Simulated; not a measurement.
# CoSe3SnY2, r2SCAN: a self-consistent calculation at fixed positions

Program: an electronic-structure code (development build), plane waves with its own PAW datasets. The cell is a crystal's, with a point defect. It was generated, and needn't be a real material.

## Input

Lengths are in Å, energies in eV and positions fractional. Keys for the starting density, mixing and convergence are left out.

```yaml
crystal:
  lattice:
    - [-0.031949, 5.942357, 0.035252]
    - [5.971782, -0.031949, 0.041774]
    - [2.928218, 2.920015, -5.999688]
  atoms:
    - { symbol: Co, position: [0.994849, 0.998884, 0.002616] }
    - { symbol: Se, position: [0.365202, 0.371904, 0.74825] }
    - { symbol: Se, position: [0.626979, 0.106249, 0.265212] }
    - { symbol: Se, position: [0.12065, 0.613578, 0.264161] }
    - { symbol: Sn, position: [0.508989, 0.510726, 0.989354] }
    - { symbol: "Y", position: [0.735138, 0.235522, 0.534149] }
    - { symbol: "Y", position: [0.252579, 0.737604, 0.506886] }
kpoints:
  mp_grid: { grid: [4, 4, 3], shift: [0.5, 0.5, 0.0] }
magnetization:
  spin_polarized: false
scf:
  occupations: { method: fermi_dirac }
  lower_state_search: "off"
hamiltonian:
  pseudopotentials: { kind: paw }
  xc: r2scan
basis:
  ecutwfc: 500
```

## Result

- Free energy: -35325.4244 eV per cell, -5046.4892 eV per atom (its zero depends on the PAW datasets)
- Energy extrapolated to zero smearing: -35325.3158 eV per cell
- Valence electrons: 101
- k-points at the start of the run: 24
- Spin: not polarised

Electrons near each atom are the smooth valence density's integral over a sphere (radii in Å: Co 1.39, Se 1.40, Sn 1.40, Y 1.40). The spheres may overlap, only waves up to 11 Å⁻¹ are summed, and the values aren't ionic charges.

| Atom | Electrons |
|---|---|
| Co 1 | 16.12 |
| Se 2 | 15.41 |
| Se 3 | 15.27 |
| Se 4 | 15.30 |
| Sn 5 | 12.18 |
| Y 6 | 8.96 |
| Y 7 | 9.07 |

Long-wave Fourier components of the smooth valence density, as its integral over the cell times exp(-iG·r), in electrons:

| h k l | d, Å | Re | Im |
|---|---|---|---|
| 0 0 1 | 6.037 | 7.51 | -11.5 |
| 0 1 0 | 5.382 | -5.27 | -8.67 |
| 1 0 0 | 5.356 | -5.87 | -8.95 |
| 0 1 1 | 5.323 | 15.8 | -10.1 |
| 1 0 1 | 5.306 | 14.5 | -9.37 |
| 1 -1 0 | 4.235 | -2.38 | 3.97 |
| 1 1 1 | 4.189 | 23.5 | -1.15 |
| 1 1 0 | 3.471 | 30.9 | 36.4 |
| 1 -1 1 | 3.469 | 38.2 | 34.2 |
| 1 -1 -1 | 3.465 | 35.0 | -34.9 |
| 1 1 2 | 3.413 | 33.2 | -36.8 |
| 0 1 -1 | 3.359 | -5.26 | 9.84 |
| 1 0 -1 | 3.351 | -2.69 | 10.2 |
| 0 1 2 | 3.316 | 9.94 | 7.77 |

This state isn't known to be the ground state.
